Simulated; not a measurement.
# Eu2Ru4Te8, PBE: a self-consistent calculation at fixed positions

Program: an electronic-structure code (development build), plane waves with its own PAW datasets. The cell is a known structure type with other elements put in, then strained and with its atoms displaced. It was generated, and needn't be a real material.

## Input

Lengths are in Å, energies in eV and positions fractional. Keys for the starting density, mixing and convergence are left out.

```yaml
crystal:
  lattice:
    - [3.44052, 5.584685, -0.032732]
    - [3.318799, -5.509974, 0.017943]
    - [0.024216, 0.050931, -10.943055]
  atoms:
    - { symbol: Eu, position: [0.999251, 0.00304, 0.742916] }
    - { symbol: Eu, position: [0.99485, 0.987188, 0.25222] }
    - { symbol: Ru, position: [0.749442, 0.27644, 0.506039] }
    - { symbol: Ru, position: [0.280206, 0.748587, 0.502603] }
    - { symbol: Ru, position: [0.254589, 0.740038, 0.998568] }
    - { symbol: Ru, position: [0.727319, 0.252667, 0.003542] }
    - { symbol: Te, position: [0.299628, 0.161548, 0.015997] }
    - { symbol: Te, position: [0.718277, 0.838642, 0.002199] }
    - { symbol: Te, position: [0.142095, 0.280017, 0.500046] }
    - { symbol: Te, position: [0.875255, 0.732185, 0.493974] }
    - { symbol: Te, position: [0.505678, 0.008443, 0.686273] }
    - { symbol: Te, position: [0.000957, 0.506813, 0.821677] }
    - { symbol: Te, position: [0.496743, 0.999698, 0.31019] }
    - { symbol: Te, position: [0.003196, 0.512056, 0.177532] }
kpoints:
  mp_grid: { grid: [3, 3, 2], shift: [0.0, 0.5, 0.0] }
magnetization:
  spin_polarized: false
scf:
  occupations: { method: fermi_dirac }
  lower_state_search: "off"
hamiltonian:
  pseudopotentials: { kind: paw }
  xc: pbe
basis:
  ecutwfc: 420
```

## Result

- Free energy: -96877.4936 eV per cell, -6919.8210 eV per atom (its zero depends on the PAW datasets)
- Energy extrapolated to zero smearing: -96876.5239 eV per cell
- Valence electrons: 226
- k-points at the start of the run: 10
- Spin: not polarised

Electrons near each atom are the smooth valence density's integral over a sphere (radii in Å: Eu 1.40, Ru 1.40, Te 1.40). The spheres may overlap, only waves up to 11 Å⁻¹ are summed, and the values aren't ionic charges.

| Atom | Electrons |
|---|---|
| Eu 1 | 14.72 |
| Eu 2 | 14.76 |
| Ru 3 | 15.02 |
| Ru 4 | 15.04 |
| Ru 5 | 15.10 |
| Ru 6 | 15.05 |
| Te 7 | 14.17 |
| Te 8 | 14.12 |
| Te 9 | 14.19 |
| Te 10 | 14.21 |
| Te 11 | 14.14 |
| Te 12 | 14.15 |
| Te 13 | 14.08 |
| Te 14 | 14.17 |

Long-wave Fourier components of the smooth valence density, as its integral over the cell times exp(-iG·r), in electrons:

| h k l | d, Å | Re | Im |
|---|---|---|---|
| 0 0 1 | 10.943 | 0.77 | -1.80 |
| 1 0 0 | 5.829 | 34.5 | -0.10 |
| 0 1 0 | 5.716 | 34.7 | 2.09 |
| 1 -1 0 | 5.546 | -44.2 | -3.89 |
| 0 0 2 | 5.471 | 44.3 | -5.22 |
| 1 0 1 | 5.162 | -4.25 | 1.02 |
| 1 0 -1 | 5.126 | -2.10 | 0.58 |
| 0 1 -1 | 5.069 | -4.93 | 1.63 |
| 0 1 1 | 5.064 | -1.38 | -0.35 |
| 1 -1 1 | 4.965 | -3.63 | -4.03 |
| 1 -1 -1 | 4.929 | 1.28 | -0.54 |
| 1 0 2 | 4.006 | -17.0 | 0.43 |
| 1 0 -2 | 3.972 | -15.1 | -1.69 |
| 0 1 -2 | 3.955 | -16.0 | 1.67 |

This state isn't known to be the ground state.
